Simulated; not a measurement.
# Na6O2S2, PBE: a self-consistent calculation at fixed positions

Program: an electronic-structure code (development build), plane waves with its own PAW datasets. The cell is disordered. It was generated, and needn't be a real material.

## Input

Lengths are in Å, energies in eV and positions fractional. Keys for the starting density, mixing and convergence are left out.

```yaml
crystal:
  lattice:
    - [5.87708, -0.658488, 0.328691]
    - [0.463004, 5.130635, 0.80723]
    - [0.801314, 0.182195, 5.872128]
  atoms:
    - { symbol: Na, position: [0.082546, 0.893083, 0.769463] }
    - { symbol: Na, position: [0.564705, 0.966716, 0.526601] }
    - { symbol: Na, position: [0.316338, 0.409086, 0.712574] }
    - { symbol: Na, position: [0.898623, 0.418062, 0.371253] }
    - { symbol: Na, position: [0.696477, 0.503762, 0.947381] }
    - { symbol: Na, position: [0.322938, 0.753481, 0.209032] }
    - { symbol: O, position: [0.77508, 0.16472, 0.746385] }
    - { symbol: O, position: [0.672096, 0.04113, 0.041295] }
    - { symbol: S, position: [0.292599, 0.240348, 0.230824] }
    - { symbol: S, position: [0.915957, 0.917692, 0.214139] }
kpoints:
  mp_grid: { grid: [3, 4, 3], shift: [0.0, 0.5, 0.0] }
magnetization:
  spin_polarized: false
scf:
  occupations: { method: fermi_dirac }
  lower_state_search: "off"
hamiltonian:
  pseudopotentials: { kind: paw }
  xc: pbe
basis:
  ecutwfc: 420
```

## Result

- Free energy: -11855.7466 eV per cell, -1185.5747 eV per atom (its zero depends on the PAW datasets)
- Energy extrapolated to zero smearing: -11855.6815 eV per cell
- Valence electrons: 78
- k-points at the start of the run: 18
- Spin: not polarised

Electrons near each atom are the smooth valence density's integral over a sphere (radii in Å: Na 1.40, O 0.95, S 1.32). The spheres may overlap, only waves up to 11 Å⁻¹ are summed, and the values aren't ionic charges.

| Atom | Electrons |
|---|---|
| Na 1 | 8.39 |
| Na 2 | 8.46 |
| Na 3 | 8.29 |
| Na 4 | 8.46 |
| Na 5 | 8.36 |
| Na 6 | 8.50 |
| O 7 | 5.48 |
| O 8 | 5.45 |
| S 9 | 5.29 |
| S 10 | 5.35 |

Long-wave Fourier components of the smooth valence density, as its integral over the cell times exp(-iG·r), in electrons:

| h k l | d, Å | Re | Im |
|---|---|---|---|
| 1 0 0 | 5.812 | -2.20 | 5.12 |
| 0 0 1 | 5.707 | 2.12 | 0.58 |
| 0 1 0 | 5.107 | 5.06 | -2.13 |
| 1 0 1 | 4.530 | -2.75 | 3.84 |
| 0 1 1 | 4.255 | 3.57 | 4.19 |
| 1 -1 0 | 3.937 | -8.43 | 2.60 |
| 1 1 0 | 3.743 | 6.43 | 3.46 |
| 1 0 -1 | 3.730 | 0.73 | 4.33 |
| 1 1 1 | 3.611 | 1.73 | 7.83 |
| 0 1 -1 | 3.474 | -7.63 | 1.98 |
| 1 -1 -1 | 3.280 | 4.92 | -17.5 |
| 1 -1 1 | 3.203 | 11.0 | 2.96 |
| 2 0 0 | 2.906 | -11.1 | 3.12 |
| 0 0 2 | 2.853 | -11.9 | -0.21 |

This state isn't known to be the ground state.
